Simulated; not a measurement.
# Au2, r2SCAN: a self-consistent calculation at fixed positions

Program: an electronic-structure code (development build), plane waves with its own PAW datasets. The cell is strained, with displaced atoms. It was generated, and needn't be a real material.

## Input

Lengths are in Å, energies in eV and positions fractional. Keys for the starting density, mixing and convergence are left out.

```yaml
crystal:
  lattice:
    - [-2.146957, 4.292629, 2.096897]
    - [2.055967, 0.003284, 1.999339]
    - [2.099063, 2.142273, -0.039812]
  atoms:
    - { symbol: Au, position: [0.008365, 0.996539, 0.043836] }
    - { symbol: Au, position: [0.518575, 0.546921, 0.98997] }
kpoints:
  mp_grid: { grid: [4, 7, 7], shift: [0.5, 0.5, 0.0] }
magnetization:
  spin_polarized: false
scf:
  occupations: { method: fermi_dirac, width: 0.0866 }
  lower_state_search: "off"
hamiltonian:
  pseudopotentials: { kind: paw }
  xc: r2scan
basis:
  ecutwfc: 500
```

## Result

- Free energy: -26326.9412 eV per cell, -13163.4706 eV per atom (its zero depends on the PAW datasets)
- Energy extrapolated to zero smearing: -26326.9318 eV per cell
- Valence electrons: 38
- k-points at the start of the run: 98
- Spin: not polarised

Electrons near each atom are the smooth valence density's integral over a sphere (radii in Å: Au 1.40). The spheres may overlap, only waves up to 11 Å⁻¹ are summed, and the values aren't ionic charges.

| Atom | Electrons |
|---|---|
| Au 1 | 17.79 |
| Au 2 | 17.79 |

Long-wave Fourier components of the smooth valence density, as its integral over the cell times exp(-iG·r), in electrons:

| h k l | d, Å | Re | Im |
|---|---|---|---|
| 1 0 0 | 4.916 | 0.09 | 1.00 |
| 1 0 1 | 2.575 | -0.52 | -2.70 |
| 0 1 1 | 2.500 | -0.05 | -0.21 |
| 2 0 0 | 2.458 | 18.7 | -3.20 |
| 0 0 1 | 2.449 | 18.6 | -1.98 |
| 0 1 0 | 2.449 | 0.41 | 2.97 |
| 1 1 1 | 2.386 | 17.4 | -5.91 |
| 1 -1 0 | 2.381 | 18.2 | 0.94 |
| 2 0 1 | 2.143 | 15.2 | -4.28 |
| 1 -1 -1 | 2.099 | 15.1 | 2.41 |
| 1 1 0 | 2.042 | 14.1 | -3.16 |
| 1 0 -1 | 1.941 | -0.06 | 2.69 |
| 2 -1 0 | 1.928 | -0.04 | -1.24 |
| 2 1 1 | 1.910 | 0.28 | 0.64 |

This state isn't known to be the ground state.
